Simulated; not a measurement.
# Cu2Ce2Sn2, revPBE: a self-consistent calculation at fixed positions

Program: an electronic-structure code (development build), plane waves with its own PAW datasets. The cell is disordered. It was generated, and needn't be a real material.

## Input

Lengths are in Å, energies in eV and positions fractional. Keys for the starting density, mixing and convergence are left out.

```yaml
crystal:
  lattice:
    - [4.971493, -0.211719, -0.126657]
    - [0.206571, 5.142797, 0.614006]
    - [-0.619199, 0.024589, 5.767064]
  atoms:
    - { symbol: Cu, position: [0.685734, 0.052663, 0.433006] }
    - { symbol: Cu, position: [0.257551, 0.286788, 0.139197] }
    - { symbol: Ce, position: [0.05096, 0.646416, 0.725444] }
    - { symbol: Ce, position: [0.720416, 0.112883, 0.932403] }
    - { symbol: Sn, position: [0.226447, 0.165647, 0.568821] }
    - { symbol: Sn, position: [0.510713, 0.577017, 0.43297] }
kpoints:
  mp_grid: { grid: [4, 4, 3], shift: [0.0, 0.0, 0.5] }
magnetization:
  spin_polarized: false
scf:
  occupations: { method: cold, width: 0.24 }
  lower_state_search: "off"
hamiltonian:
  pseudopotentials: { kind: paw }
  xc: revpbe
basis:
  ecutwfc: 420
```

## Result

- Free energy: -38481.5664 eV per cell, -6413.5944 eV per atom (its zero depends on the PAW datasets)
- Energy extrapolated to zero smearing: -38481.5178 eV per cell
- Valence electrons: 90
- k-points at the start of the run: 26
- Spin: not polarised

Electrons near each atom are the smooth valence density's integral over a sphere (radii in Å: Cu 1.40, Ce 1.40, Sn 1.40). The spheres may overlap, only waves up to 11 Å⁻¹ are summed, and the values aren't ionic charges.

| Atom | Electrons |
|---|---|
| Cu 1 | 18.64 |
| Cu 2 | 18.58 |
| Ce 3 | 9.53 |
| Ce 4 | 9.38 |
| Sn 5 | 12.60 |
| Sn 6 | 12.43 |

Long-wave Fourier components of the smooth valence density, as its integral over the cell times exp(-iG·r), in electrons:

| h k l | d, Å | Re | Im |
|---|---|---|---|
| 0 0 1 | 5.709 | -19.5 | -7.92 |
| 0 1 0 | 5.147 | 9.25 | -25.7 |
| 1 0 0 | 4.934 | -10.8 | -6.28 |
| 0 1 1 | 4.069 | -19.8 | -6.29 |
| 1 0 -1 | 4.004 | 13.4 | -23.0 |
| 0 1 -1 | 3.616 | 3.71 | -6.63 |
| 1 1 0 | 3.580 | -14.5 | 19.7 |
| 1 -1 0 | 3.543 | 12.6 | 15.1 |
| 1 0 1 | 3.510 | 7.87 | 2.44 |
| 1 -1 -1 | 3.281 | -10.0 | 7.77 |
| 1 1 -1 | 3.052 | -9.72 | -4.28 |
| 1 1 1 | 3.014 | -2.81 | 5.86 |
| 0 0 2 | 2.855 | 15.8 | -1.84 |
| 1 -1 1 | 2.798 | 12.2 | -16.6 |

This state isn't known to be the ground state.
